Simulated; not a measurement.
# SnMn3N, LDA: a self-consistent calculation at fixed positions

Program: an electronic-structure code (development build), plane waves with its own PAW datasets. The cell is strained, with displaced atoms. It was generated, and needn't be a real material.

## Input

Lengths are in Å, energies in eV and positions fractional. Keys for the starting density, mixing and convergence are left out.

```yaml
crystal:
  lattice:
    - [3.872802, -0.063659, 0.097304]
    - [-0.063659, 3.974124, 0.026407]
    - [0.097304, 0.026407, 3.947664]
  atoms:
    - { symbol: Sn, position: [0.967648, 0.034731, 0.029698] }
    - { symbol: Mn, position: [0.956578, 0.515102, 0.464267] }
    - { symbol: Mn, position: [0.480742, 0.019199, 0.496303] }
    - { symbol: Mn, position: [0.469809, 0.488719, 0.00689] }
    - { symbol: "N", position: [0.470326, 0.50346, 0.507766] }
kpoints:
  mp_grid: { grid: [5, 5, 5], shift: [0.0, 0.5, 0.0] }
magnetization:
  spin_polarized: false
scf:
  occupations: { method: fermi_dirac }
  lower_state_search: "off"
hamiltonian:
  pseudopotentials: { kind: paw }
  xc: lda
basis:
  ecutwfc: 420
```

## Result

- Free energy: -17777.8349 eV per cell, -3555.5670 eV per atom (its zero depends on the PAW datasets)
- Energy extrapolated to zero smearing: -17777.7069 eV per cell
- Valence electrons: 64
- k-points at the start of the run: 63
- Spin: not polarised

Electrons near each atom are the smooth valence density's integral over a sphere (radii in Å: Sn 1.40, Mn 1.40, N 1.02). The spheres may overlap, only waves up to 11 Å⁻¹ are summed, and the values aren't ionic charges.

| Atom | Electrons |
|---|---|
| Sn 1 | 12.57 |
| Mn 2 | 15.19 |
| Mn 3 | 15.06 |
| Mn 4 | 15.09 |
| N 5 | 5.10 |

Long-wave Fourier components of the smooth valence density, as its integral over the cell times exp(-iG·r), in electrons:

| h k l | d, Å | Re | Im |
|---|---|---|---|
| 0 1 0 | 3.972 | -6.17 | -3.28 |
| 0 0 1 | 3.944 | -5.79 | -5.17 |
| 1 0 0 | 3.868 | -6.17 | 0.83 |
| 1 0 1 | 2.833 | 2.01 | -4.32 |
| 0 1 1 | 2.819 | 0.10 | -1.26 |
| 1 -1 0 | 2.818 | 0.93 | -1.05 |
| 0 1 -1 | 2.779 | 0.39 | -3.00 |
| 1 1 0 | 2.727 | 0.45 | 1.20 |
| 1 0 -1 | 2.695 | 0.22 | 1.73 |
| 1 -1 1 | 2.322 | 27.6 | 8.79 |
| 1 1 1 | 2.292 | 28.2 | 3.86 |
| 1 -1 -1 | 2.265 | 27.5 | 7.22 |
| 1 1 -1 | 2.197 | 27.6 | 2.37 |
| 0 2 0 | 1.986 | 28.5 | -4.42 |

This state isn't known to be the ground state.
